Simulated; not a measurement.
# CoO3Ca2, r2SCAN +U: a self-consistent calculation at fixed positions

Program: an electronic-structure code (development build), plane waves with its own PAW datasets. The cell is strained, with displaced atoms. It was generated, and needn't be a real material.

## Input

Lengths are in Å, energies in eV and positions fractional. Keys for the starting density, mixing and convergence are left out.

```yaml
crystal:
  lattice:
    - [2.309417, 2.26733, -0.025712]
    - [2.382863, -2.345218, -0.008887]
    - [1.567221, 0.014883, -10.49556]
  atoms:
    - { symbol: Co, position: [0.680951, 0.717381, 0.497551] }
    - { symbol: O, position: [0.161176, 0.171322, 0.503945] }
    - { symbol: O, position: [0.885995, 0.844198, 0.327607] }
    - { symbol: Ca, position: [0.344366, 0.218688, 0.267997] }
    - { symbol: Ca, position: [0.193356, 0.230117, 0.707832] }
    - { symbol: O, position: [0.695818, 0.646071, 0.660942] }
kpoints:
  mp_grid: { grid: [6, 5, 2], shift: [0.0, 0.5, 0.0] }
magnetization:
  spin_polarized: true
scf:
  occupations: { method: fermi_dirac }
hamiltonian:
  pseudopotentials: { kind: paw }
  xc: r2scan
  hubbard:
    projectors: all-electron-ortho-atomic
    sites: [{ species: Co, l: d, u_eff: 6.68 }]
basis:
  ecutwfc: 500
```

## Result

- Free energy: -10482.2502 eV per cell, -1747.0417 eV per atom (its zero depends on the PAW datasets)
- Energy extrapolated to zero smearing: -10482.2240 eV per cell
- Valence electrons: 55
- k-points at the start of the run: 32
- Spin: collinear
- Total spin moment of the cell: about 2.6 μB

Electrons near each atom are the smooth valence density's integral over a sphere (radii in Å: Co 1.39, O 0.95, Ca 1.40). The spheres may overlap, only waves up to 11 Å⁻¹ are summed, and the values aren't ionic charges. The spin moments are the program's own, from other spheres that don't overlap.

| Atom | Electrons | Spin moment, μB |
|---|---|---|
| Co 1 | 17.04 | 2.32 |
| O 2 | 5.64 | -0.06 |
| O 3 | 5.79 | -0.03 |
| Ca 4 | 8.84 | 0.00 |
| Ca 5 | 8.80 | 0.00 |
| O 6 | 5.84 | -0.03 |

Eigenvalues of the Hubbard occupation matrices (spin up; spin down):

- Co 1 3d: 0.93 0.99 0.99 1.00 1.00; 0.05 0.06 0.15 0.99 1.00

Long-wave Fourier components of the smooth valence density, as its integral over the cell times exp(-iG·r), in electrons:

| h k l | d, Å | Re | Im |
|---|---|---|---|
| 0 0 1 | 10.483 | -31.9 | -0.58 |
| 0 0 2 | 5.242 | 0.51 | -2.45 |
| 0 0 3 | 3.494 | -1.34 | 2.43 |
| 0 1 0 | 3.324 | 1.36 | 4.30 |
| 0 1 1 | 3.270 | 0.80 | -15.3 |
| 1 0 0 | 3.215 | -2.10 | 4.75 |
| 1 0 1 | 3.176 | 1.58 | -8.51 |
| 0 1 -1 | 3.076 | -0.16 | -4.64 |
| 1 0 -1 | 2.981 | 2.12 | -9.84 |
| 0 1 2 | 2.952 | -4.24 | 18.7 |
| 1 0 2 | 2.890 | -3.42 | 14.8 |
| 0 1 -2 | 2.682 | -0.28 | 9.65 |
| 0 0 4 | 2.621 | 18.8 | 1.97 |
| 1 0 -2 | 2.612 | -1.95 | 9.77 |

This state isn't known to be the ground state.
